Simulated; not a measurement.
# Pd3Gd, r2SCAN: a self-consistent calculation at fixed positions

Program: an electronic-structure code (development build), plane waves with its own PAW datasets. The cell is a slab in vacuum. It was generated, and needn't be a real material.

## Input

Lengths are in Å, energies in eV and positions fractional. Keys for the starting density, mixing and convergence are left out.

```yaml
crystal:
  lattice:
    - [4.157185, 0.0, 0.0]
    - [-0.00582, 4.172835, 0.0]
    - [0.0, 0.0, 19.42910757]
  atoms:
    - { symbol: Pd, position: [0.492425, 0.958829, 0.44157914], spin: 1.0 }
    - { symbol: Pd, position: [0.534393, 0.463454, 0.53995663], spin: 1.0 }
    - { symbol: Pd, position: [0.97067, 0.531032, 0.43748793], spin: 1.0 }
    - { symbol: Gd, position: [0.004587, 0.006496, 0.56251207], spin: 7.0 }
kpoints:
  mp_grid: { grid: [4, 4, 1], shift: [0.0, 0.0, 0.0] }
magnetization:
  spin_polarized: true
scf:
  occupations: { method: fermi_dirac }
  lower_state_search: "off"
hamiltonian:
  pseudopotentials: { kind: paw }
  xc: r2scan
efield:
  axis: 3
  dipole_correction: true
basis:
  ecutwfc: 500
```

## Result

- Free energy: -30302.8029 eV per cell, -7575.7007 eV per atom (its zero depends on the PAW datasets)
- Energy extrapolated to zero smearing: -30302.7545 eV per cell
- Valence electrons: 72
- k-points at the start of the run: 10
- Spin: collinear
- Total spin moment of the cell: about 7.6 μB

Electrons near each atom are the smooth valence density's integral over a sphere (radii in Å: Pd 1.40, Gd 1.40). The spheres may overlap, only waves up to 11 Å⁻¹ are summed, and the values aren't ionic charges. The spin moments are the program's own, from other spheres that don't overlap.

| Atom | Electrons | Spin moment, μB |
|---|---|---|
| Pd 1 | 17.13 | -0.02 |
| Pd 2 | 17.31 | -0.04 |
| Pd 3 | 17.11 | -0.03 |
| Gd 4 | 15.59 | 7.08 |

Long-wave Fourier components of the smooth valence density, as its integral over the cell times exp(-iG·r), in electrons:

| h k l | d, Å | Re | Im |
|---|---|---|---|
| 0 0 1 | 19.429 | -66.6 | -2.05 |
| 0 0 2 | 9.715 | 52.0 | 3.56 |
| 0 0 3 | 6.476 | -31.6 | -4.06 |
| 0 0 4 | 4.857 | 9.87 | 3.27 |
| 0 1 0 | 4.173 | -1.30 | 2.60 |
| 1 0 0 | 4.157 | -1.38 | 4.66 |
| 0 1 1 | 4.080 | 5.00 | -0.53 |
| 0 1 -1 | 4.080 | -1.71 | -4.03 |
| 1 0 1 | 4.065 | 2.09 | -3.30 |
| 1 0 -1 | 4.065 | 1.85 | -5.47 |
| 0 0 5 | 3.886 | 9.23 | -1.32 |
| 0 1 2 | 3.834 | -8.68 | -1.39 |
| 0 1 -2 | 3.834 | 3.53 | 4.18 |
| 1 0 2 | 3.822 | -3.72 | 1.85 |

This state isn't known to be the ground state.
